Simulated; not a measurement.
# Tl2B2Se4, r2SCAN: a self-consistent calculation at fixed positions

Program: an electronic-structure code (development build), plane waves with its own PAW datasets. The cell is a known structure type with other elements put in, at an estimated volume. It was generated, and needn't be a real material.

## Input

Lengths are in Å, energies in eV and positions fractional. Keys for the starting density, mixing and convergence are left out.

```yaml
crystal:
  lattice:
    - [0.0, 5.958478, 0.0]
    - [5.958478, 0.0, 0.0]
    - [2.979239, 2.979239, -5.426774]
  atoms:
    - { symbol: Tl, position: [0.0, 0.0, 0.0] }
    - { symbol: Tl, position: [0.75, 0.25, 0.5] }
    - { symbol: B, position: [0.5, 0.5, 0.0] }
    - { symbol: B, position: [0.25, 0.75, 0.5] }
    - { symbol: Se, position: [0.375, 0.395, 0.75] }
    - { symbol: Se, position: [0.605, 0.125, 0.25] }
    - { symbol: Se, position: [0.875, 0.855, 0.75] }
    - { symbol: Se, position: [0.145, 0.625, 0.25] }
kpoints:
  mp_grid: { grid: [4, 4, 4], shift: [0.0, 0.0, 0.0] }
magnetization:
  spin_polarized: false
scf:
  occupations: { method: fermi_dirac }
  lower_state_search: "off"
hamiltonian:
  pseudopotentials: { kind: paw }
  xc: r2scan
basis:
  ecutwfc: 500
```

## Result

- Free energy: -45136.4920 eV per cell, -5642.0615 eV per atom (its zero depends on the PAW datasets)
- Energy extrapolated to zero smearing: -45136.4230 eV per cell
- Valence electrons: 96
- k-points at the start of the run: 13
- Spin: not polarised

Electrons near each atom are the smooth valence density's integral over a sphere (radii in Å: Tl 1.40, B 1.15, Se 1.40). The spheres may overlap, only waves up to 11 Å⁻¹ are summed, and the values aren't ionic charges.

| Atom | Electrons |
|---|---|
| Tl 1 | 11.51 |
| Tl 2 | 11.51 |
| B 3 | 2.18 |
| B 4 | 2.18 |
| Se 5 | 15.03 |
| Se 6 | 15.03 |
| Se 7 | 15.03 |
| Se 8 | 15.03 |

Long-wave Fourier components of the smooth valence density, as its integral over the cell times exp(-iG·r), in electrons:

| h k l | d, Å | Re | Im |
|---|---|---|---|
| 0 1 0 | 5.223 | 5.55 | -5.55 |
| 0 1 1 | 5.223 | 5.55 | 5.55 |
| 1 0 0 | 5.223 | 5.55 | 5.55 |
| 1 0 1 | 5.223 | 5.55 | -5.55 |
| 1 1 0 | 3.328 | 18.2 | 45.9 |
| 1 1 2 | 3.328 | 18.2 | -45.9 |
| 1 -1 1 | 3.328 | 18.2 | 45.9 |
| 1 -1 -1 | 3.328 | 18.2 | -45.9 |
| 0 1 2 | 3.092 | 7.83 | -7.83 |
| 0 1 -1 | 3.092 | 7.83 | 7.83 |
| 1 0 2 | 3.092 | 7.83 | 7.83 |
| 1 0 -1 | 3.092 | 7.83 | -7.83 |
| 0 2 1 | 2.979 | -26.4 | 0.00 |
| 2 0 1 | 2.979 | -26.4 | 0.00 |

This state isn't known to be the ground state.
